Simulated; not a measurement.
# Ca8In4, r2SCAN: a self-consistent calculation at fixed positions

Program: an electronic-structure code (development build), plane waves with its own PAW datasets. The cell is a slab in vacuum. It was generated, and needn't be a real material.

## Input

Lengths are in Å, energies in eV and positions fractional. Keys for the starting density, mixing and convergence are left out.

```yaml
crystal:
  lattice:
    - [16.25956, 0.0, 0.0]
    - [-0.541951, -10.134303, 0.0]
    - [0.0, 0.0, 9.528526]
  atoms:
    - { symbol: Ca, position: [0.178354, 0.71672, 0.229614] }
    - { symbol: Ca, position: [0.412487, 0.206484, 0.098918] }
    - { symbol: Ca, position: [0.934602, 0.809528, 0.105916] }
    - { symbol: Ca, position: [0.628783, 0.28531, 0.253288] }
    - { symbol: In, position: [0.230793, 0.412127, 0.260337] }
    - { symbol: In, position: [0.325546, 0.897366, 0.053575] }
    - { symbol: In, position: [0.020795, 0.092959, 0.162245] }
    - { symbol: In, position: [0.53311, 0.620236, 0.123973] }
    - { symbol: Ca, position: [0.79235, 0.070311, 0.024199] }
    - { symbol: Ca, position: [0.333533, 0.579259, 0.069576] }
    - { symbol: Ca, position: [0.998353, 0.442781, 0.157748] }
    - { symbol: Ca, position: [0.566894, 0.935227, 0.182721] }
kpoints:
  mp_grid: { grid: [2, 2, 1], shift: [0.0, 0.5, 0.0] }
magnetization:
  spin_polarized: false
scf:
  occupations: { method: fermi_dirac }
  lower_state_search: "off"
hamiltonian:
  pseudopotentials: { kind: paw }
  xc: r2scan
basis:
  ecutwfc: 500
```

## Result

- Free energy: -37009.5536 eV per cell, -3084.1295 eV per atom (its zero depends on the PAW datasets)
- Energy extrapolated to zero smearing: -37009.2650 eV per cell
- Valence electrons: 132
- k-points at the start of the run: 2
- Spin: not polarised

Electrons near each atom are the smooth valence density's integral over a sphere (radii in Å: Ca 1.40, In 1.40). The spheres may overlap, only waves up to 11 Å⁻¹ are summed, and the values aren't ionic charges.

| Atom | Electrons |
|---|---|
| Ca 1 | 8.30 |
| Ca 2 | 8.23 |
| Ca 3 | 8.26 |
| Ca 4 | 8.23 |
| In 5 | 11.34 |
| In 6 | 11.33 |
| In 7 | 11.29 |
| In 8 | 11.31 |
| Ca 9 | 8.22 |
| Ca 10 | 8.37 |
| Ca 11 | 8.20 |
| Ca 12 | 8.25 |

Long-wave Fourier components of the smooth valence density, as its integral over the cell times exp(-iG·r), in electrons:

| h k l | d, Å | Re | Im |
|---|---|---|---|
| 1 0 0 | 16.236 | -7.46 | -21.1 |
| 0 1 0 | 10.134 | 2.66 | 3.27 |
| 0 0 1 | 9.528 | 67.8 | -86.0 |
| 1 -1 0 | 8.811 | -5.25 | 20.4 |
| 1 1 0 | 8.398 | 14.4 | 13.0 |
| 1 0 1 | 8.218 | -22.4 | -5.67 |
| 1 0 -1 | 8.218 | 8.84 | -9.12 |
| 2 0 0 | 8.118 | 10.8 | 3.26 |
| 0 1 1 | 6.942 | 10.4 | 16.5 |
| 0 1 -1 | 6.942 | 14.2 | 3.64 |
| 2 -1 0 | 6.508 | 9.51 | 9.56 |
| 1 -1 1 | 6.469 | 12.6 | 12.5 |
| 1 -1 -1 | 6.469 | -13.0 | 7.23 |
| 1 1 1 | 6.300 | 21.8 | -6.60 |

This state isn't known to be the ground state.
